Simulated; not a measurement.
# Ag3S6Bi3, a composed functional: a self-consistent calculation at fixed positions

Program: an electronic-structure code (development build), plane waves with its own PAW datasets. The cell is a crystal's, with a point defect. It was generated, and needn't be a real material.

## Input

Lengths are in Å, energies in eV and positions fractional. Keys for the starting density, mixing and convergence are left out.

```yaml
crystal:
  lattice:
    - [2.04103, 3.535797, 0.078286]
    - [-2.001776, 3.513134, 0.104745]
    - [-0.123912, 0.494871, 19.378169]
  atoms:
    - { symbol: Ag, position: [0.010256, 0.956296, 0.010778] }
    - { symbol: Ag, position: [0.30343, 0.314576, 0.671467] }
    - { symbol: S, position: [0.681425, 0.710033, 0.333308] }
    - { symbol: Bi, position: [0.029149, 0.941477, 0.495951] }
    - { symbol: Bi, position: [0.30717, 0.383468, 0.159792] }
    - { symbol: Bi, position: [0.669927, 0.717761, 0.822732] }
    - { symbol: S, position: [0.064496, 0.000309, 0.250139] }
    - { symbol: Ag, position: [0.978131, 0.066342, 0.74998] }
    - { symbol: S, position: [0.293548, 0.375593, 0.91591] }
    - { symbol: S, position: [0.668285, 0.742048, 0.058952] }
    - { symbol: S, position: [0.300056, 0.35992, 0.402058] }
    - { symbol: S, position: [0.768923, 0.679163, 0.590237] }
kpoints:
  mp_grid: { grid: [5, 5, 1], shift: [0.0, 0.5, 0.0] }
magnetization:
  spin_polarized: false
scf:
  occupations: { method: fermi_dirac }
  lower_state_search: "off"
hamiltonian:
  pseudopotentials: { kind: paw }
  xc: { exchange: { pbe: 0.23, rpw86: 0.77 }, correlation: pbe }
basis:
  ecutwfc: 420
```

## Result

- Free energy: -65740.7440 eV per cell, -5478.3953 eV per atom (its zero depends on the PAW datasets)
- Energy extrapolated to zero smearing: -65740.6228 eV per cell
- Valence electrons: 138
- k-points at the start of the run: 13
- Spin: not polarised

Electrons near each atom are the smooth valence density's integral over a sphere (radii in Å: Ag 1.40, S 1.32, Bi 1.40). The spheres may overlap, only waves up to 11 Å⁻¹ are summed, and the values aren't ionic charges.

| Atom | Electrons |
|---|---|
| Ag 1 | 18.18 |
| Ag 2 | 18.07 |
| S 3 | 4.96 |
| Bi 4 | 12.69 |
| Bi 5 | 12.61 |
| Bi 6 | 12.78 |
| S 7 | 5.11 |
| Ag 8 | 18.28 |
| S 9 | 5.14 |
| S 10 | 5.46 |
| S 11 | 5.10 |
| S 12 | 5.29 |

Long-wave Fourier components of the smooth valence density, as the integral over the cell of the density times exp(-iG·r), in electrons:

| h k l | d, Å | Re | Im |
|---|---|---|---|
| 0 0 1 | 19.358 | 7.39 | 24.1 |
| 0 0 2 | 9.679 | -7.95 | -12.4 |
| 0 0 3 | 6.452 | 5.61 | -21.6 |
| 0 0 4 | 4.839 | 20.4 | 4.27 |
| 0 0 5 | 3.872 | 6.36 | -1.44 |
| 1 0 0 | 3.524 | 23.0 | -12.8 |
| 1 1 0 | 3.521 | 6.66 | 12.2 |
| 1 1 1 | 3.496 | 11.2 | -2.34 |
| 0 1 0 | 3.488 | 16.9 | -4.07 |
| 1 0 1 | 3.475 | -1.91 | 10.6 |
| 1 0 -1 | 3.458 | 6.62 | -2.25 |
| 0 1 1 | 3.455 | 10.3 | 13.8 |
| 1 1 -1 | 3.433 | 0.95 | 0.82 |
| 0 1 -1 | 3.411 | -1.93 | -1.23 |

This state isn't known to be the ground state.
